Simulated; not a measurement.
# Mn2O6V2, a composed functional: a self-consistent calculation at fixed positions

Program: an electronic-structure code (development build), plane waves with its own PAW datasets. The cell is disordered. It was generated, and needn't be a real material.

## Input

Lengths are in Å, energies in eV and positions fractional. Keys for the starting density, mixing and convergence are left out.

```yaml
crystal:
  lattice:
    - [4.438619, -1.258167, -0.320739]
    - [-0.725226, 5.854462, -0.650276]
    - [-1.428308, -0.135598, 4.177474]
  atoms:
    - { symbol: Mn, position: [0.191823, 0.986621, 0.61192] }
    - { symbol: Mn, position: [0.664729, 0.92133, 0.073981] }
    - { symbol: O, position: [0.046242, 0.202259, 0.882902] }
    - { symbol: O, position: [0.551618, 0.357667, 0.914169] }
    - { symbol: O, position: [0.177252, 0.748052, 0.104839] }
    - { symbol: O, position: [0.327136, 0.502849, 0.978162] }
    - { symbol: O, position: [0.604524, 0.027197, 0.500416] }
    - { symbol: O, position: [0.238403, 0.232308, 0.294347] }
    - { symbol: V, position: [0.921811, 0.389938, 0.426398] }
    - { symbol: V, position: [0.584328, 0.650662, 0.528118] }
kpoints:
  mp_grid: { grid: [5, 4, 5], shift: [0.5, 0.5, 0.0] }
magnetization:
  spin_polarized: false
scf:
  occupations: { method: fermi_dirac }
  lower_state_search: "off"
hamiltonian:
  pseudopotentials: { kind: paw }
  xc: { exchange: slater, correlation: pbe }
basis:
  ecutwfc: 420
```

## Result

- Free energy: -16569.2260 eV per cell, -1656.9226 eV per atom (its zero depends on the PAW datasets)
- Energy extrapolated to zero smearing: -16569.0180 eV per cell
- Valence electrons: 92
- k-points at the start of the run: 50
- Spin: not polarised

Electrons near each atom are the smooth valence density's integral over a sphere (radii in Å: Mn 1.40, O 0.95, V 1.40). The spheres may overlap, only waves up to 11 Å⁻¹ are summed, and the values aren't ionic charges.

| Atom | Electrons |
|---|---|
| Mn 1 | 14.62 |
| Mn 2 | 14.59 |
| O 3 | 5.50 |
| O 4 | 5.45 |
| O 5 | 5.34 |
| O 6 | 5.50 |
| O 7 | 5.49 |
| O 8 | 5.49 |
| V 9 | 11.99 |
| V 10 | 12.13 |

Long-wave Fourier components of the smooth valence density, as the integral over the cell of the density times exp(-iG·r), in electrons:

| h k l | d, Å | Re | Im |
|---|---|---|---|
| 0 1 0 | 5.289 | 8.43 | -0.78 |
| 1 -1 0 | 4.102 | 4.91 | 10.2 |
| 0 0 1 | 3.954 | -6.44 | -1.60 |
| 1 0 0 | 3.850 | -5.23 | -1.75 |
| 0 1 -1 | 3.681 | -0.09 | -1.97 |
| 1 0 -1 | 3.678 | -11.2 | 0.62 |
| 1 -1 -1 | 3.300 | -7.89 | 3.81 |
| 1 -2 0 | 2.853 | 2.45 | -2.62 |
| 0 1 1 | 2.821 | 1.69 | 4.22 |
| 1 1 -1 | 2.800 | -4.91 | 14.7 |
| 0 2 0 | 2.644 | 9.26 | 8.85 |
| 1 1 0 | 2.608 | -3.97 | -12.2 |
| 1 -1 1 | 2.540 | 9.32 | 17.0 |
| 0 2 -1 | 2.539 | -11.6 | 2.55 |

This state isn't known to be the ground state. Spin polarisation was switched off, and a magnetic state may lie much lower.
